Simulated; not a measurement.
# Ni2As2, HSE06: a self-consistent calculation at fixed positions

Program: an electronic-structure code (development build), plane waves with its own PAW datasets. The cell is strained, with displaced atoms. It was generated, and needn't be a real material.

## Input

Lengths are in Å, energies in eV and positions fractional. Keys for the starting density, mixing and convergence are left out.

```yaml
crystal:
  lattice:
    - [1.817665, 3.150944, 0.002556]
    - [-1.821504, 3.15316, 0.000232]
    - [0.003232, 0.002238, 5.048434]
  atoms:
    - { symbol: Ni, position: [0.042288, 0.970252, 0.986695] }
    - { symbol: Ni, position: [0.989722, 0.994956, 0.451397] }
    - { symbol: As, position: [0.359282, 0.265835, 0.249644] }
    - { symbol: As, position: [0.663775, 0.62443, 0.723749] }
kpoints:
  mp_grid: { grid: [4, 4, 2], shift: [0, 0, 0] }
magnetization:
  spin_polarized: false
scf:
  occupations: { method: fermi_dirac }
hamiltonian:
  pseudopotentials: { kind: paw }
  xc: hse06
basis:
  ecutwfc: 420
```

## Result

The hybrid ran on the mesh above. Its free energy and density were then corrected to a 6×6×4 mesh, by adding the change that a PBE run showed between the two meshes.

- Free energy: -21390.8080 eV per cell, -5347.7020 eV per atom (its zero depends on the PAW datasets)
- Valence electrons: 66
- k-points at the start of the run: 20
- Spin: not polarised

Electrons near each atom are the smooth valence density's integral over a sphere (radii in Å: Ni 1.38, As 1.40). The spheres may overlap, only waves up to 11 Å⁻¹ are summed, and the values aren't ionic charges.

| Atom | Electrons |
|---|---|
| Ni 1 | 17.97 |
| Ni 2 | 18.20 |
| As 3 | 14.32 |
| As 4 | 14.13 |

Long-wave Fourier components of the smooth valence density, as the integral over the cell of the density times exp(-iG·r), in electrons:

| h k l | d, Å | Re | Im |
|---|---|---|---|
| 0 0 1 | 5.048 | -1.36 | -3.69 |
| 0 1 0 | 3.153 | 19.4 | 0.02 |
| 1 1 0 | 3.152 | 18.1 | -2.51 |
| 1 0 0 | 3.150 | 15.6 | -1.91 |
| 0 1 -1 | 2.675 | 17.1 | 9.29 |
| 1 1 1 | 2.675 | 16.7 | 0.82 |
| 1 0 1 | 2.674 | -13.5 | -7.20 |
| 0 1 1 | 2.674 | -14.3 | -7.43 |
| 1 1 -1 | 2.673 | -14.9 | -2.28 |
| 1 0 -1 | 2.671 | 15.2 | -3.82 |
| 0 0 2 | 2.524 | 5.27 | 6.34 |
| 1 0 2 | 1.971 | 28.2 | 6.39 |
| 0 1 -2 | 1.971 | 22.9 | -4.80 |
| 1 1 2 | 1.971 | 22.6 | 9.68 |

This state isn't known to be the ground state. Spin polarisation was switched off, and a magnetic state may lie much lower.
